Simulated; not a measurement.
# Tb4Ge4, PBE: a self-consistent calculation at fixed positions

Program: an electronic-structure code (development build), plane waves with its own PAW datasets. The cell matches entry 1539236 of the Crystallography Open Database, at 0.997 times its volume per atom.

## Input

Lengths are in Å, energies in eV and positions fractional. Keys for the starting density, mixing and convergence are left out.

```yaml
crystal:
  lattice:
    - [4.27572643, 10.66054484, 0.0]
    - [2.13786322, -5.33027242, 0.0]
    - [0.0, 0.0, -7.83067328]
  atoms:
    - { symbol: Tb, position: [0.07065, 0.8587, 0.75], spin: 6.0 }
    - { symbol: Tb, position: [0.57065, 0.8587, 0.75], spin: 6.0 }
    - { symbol: Tb, position: [0.42935, 0.1413, 0.25], spin: 6.0 }
    - { symbol: Tb, position: [0.92935, 0.1413, 0.25], spin: 6.0 }
    - { symbol: Ge, position: [0.211, 0.578, 0.75] }
    - { symbol: Ge, position: [0.711, 0.578, 0.75] }
    - { symbol: Ge, position: [0.289, 0.422, 0.25] }
    - { symbol: Ge, position: [0.789, 0.422, 0.25] }
kpoints:
  mp_grid: { grid: [3, 5, 3], shift: [0.5, 0.0, 0.0] }
magnetization:
  spin_polarized: true
scf:
  occupations: { method: cold, width: 0.0655 }
hamiltonian:
  pseudopotentials: { kind: paw }
  xc: pbe
basis:
  ecutwfc: 420
```

## Result

- Free energy: -56951.8629 eV per cell, -7118.9829 eV per atom (its zero depends on the PAW datasets)
- Energy extrapolated to zero smearing: -56951.8593 eV per cell
- Valence electrons: 132
- k-points at the start of the run: 23 (the crystal's symmetry wasn't imposed)
- Spin: collinear
- Total spin moment of the cell: about 22.8 μB

Electrons near each atom are the smooth valence density's integral over a sphere (radii in Å: Tb 1.40, Ge 1.40). The spheres may overlap, only waves up to 11 Å⁻¹ are summed, and the values aren't ionic charges. The spin moments are the program's own, from other spheres that don't overlap.

| Atom | Electrons | Spin moment, μB |
|---|---|---|
| Tb 1 | 16.58 | 5.64 |
| Tb 2 | 16.58 | 5.64 |
| Tb 3 | 16.58 | 5.64 |
| Tb 4 | 16.58 | 5.64 |
| Ge 5 | 12.62 | -0.04 |
| Ge 6 | 12.62 | -0.04 |
| Ge 7 | 12.62 | -0.04 |
| Ge 8 | 12.62 | -0.04 |

Long-wave Fourier components of the smooth valence density, as its integral over the cell times exp(-iG·r), in electrons:

| h k l | d, Å | Re | Im |
|---|---|---|---|
| 2 -1 0 | 5.330 | 14.8 | 0.00 |
| 2 -1 1 | 4.406 | 17.9 | 0.00 |
| 2 -1 -1 | 4.406 | -17.9 | 0.00 |
| 0 1 0 | 3.968 | -4.77 | 0.00 |
| 2 0 0 | 3.968 | -4.79 | 0.00 |
| 0 0 2 | 3.915 | -99.1 | 0.00 |
| 0 1 1 | 3.540 | -59.7 | 0.00 |
| 0 1 -1 | 3.540 | 59.8 | 0.00 |
| 2 0 1 | 3.540 | 59.7 | 0.00 |
| 2 0 -1 | 3.540 | -59.8 | 0.00 |
| 2 -1 2 | 3.155 | -12.3 | 0.00 |
| 2 -1 -2 | 3.155 | -12.3 | 0.00 |
| 0 1 2 | 2.787 | 4.81 | 0.00 |
| 0 1 -2 | 2.787 | 4.81 | 0.00 |

This state isn't known to be the ground state. An open f shell has many self-consistent states, and a run often ends in a higher one.
